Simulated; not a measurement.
# Pa, PBE0: a self-consistent calculation at fixed positions

Program: an electronic-structure code (development build), plane waves with its own PAW datasets. The cell is a known structure type with other elements put in, then strained and with its atoms displaced. It was generated, and needn't be a real material.

## Input

Lengths are in Å, energies in eV and positions fractional. Keys for the starting density, mixing and convergence are left out.

```yaml
crystal:
  lattice:
    - [-0.053058, 2.401251, 2.395864]
    - [2.28456, 0.054219, 2.288587]
    - [2.356564, 2.365977, -0.017784]
  atoms:
    - { symbol: Pa, position: [0.993882, 0.010001, 0.034854] }
kpoints:
  mp_grid: { grid: [4, 4, 4], shift: [0, 0, 0] }
magnetization:
  spin_polarized: false
scf:
  occupations: { method: fermi_dirac }
hamiltonian:
  pseudopotentials: { kind: paw }
  xc: pbe0
basis:
  ecutwfc: 420
```

## Result

The hybrid ran on the mesh above. Its free energy and density were then corrected to a 6×7×7 mesh, by adding the change that a PBE run showed between the two meshes.

- Free energy: -13644.7673 eV per cell, -13644.7673 eV per atom (its zero depends on the PAW datasets)
- Valence electrons: 13
- k-points at the start of the run: 36
- Spin: not polarised

Electrons near each atom are the smooth valence density's integral over a sphere (radii in Å: Pa 1.40). The spheres may overlap, only waves up to 11 Å⁻¹ are summed, and the values aren't ionic charges.

| Atom | Electrons |
|---|---|
| Pa 1 | 9.82 |

Long-wave Fourier components of the smooth valence density, as its integral over the cell times exp(-iG·r), in electrons:

| h k l | d, Å | Re | Im |
|---|---|---|---|
| 1 0 0 | 2.790 | 3.90 | 0.15 |
| 0 0 1 | 2.735 | 3.64 | -0.81 |
| 1 1 1 | 2.707 | 3.57 | -0.89 |
| 0 1 0 | 2.625 | 3.41 | -0.21 |
| 1 0 1 | 2.355 | 2.51 | -0.46 |
| 1 1 0 | 2.347 | 2.54 | -0.06 |
| 0 1 1 | 2.345 | 2.43 | -0.70 |
| 1 0 -1 | 1.705 | 0.76 | 0.20 |
| 2 1 1 | 1.695 | 0.74 | -0.15 |
| 1 1 2 | 1.670 | 0.62 | -0.31 |
| 1 -1 0 | 1.654 | 0.65 | 0.07 |
| 0 1 -1 | 1.632 | 0.57 | 0.09 |
| 1 2 1 | 1.616 | 0.51 | -0.16 |
| 2 1 0 | 1.451 | 0.07 | 0.00 |

This state isn't known to be the ground state.
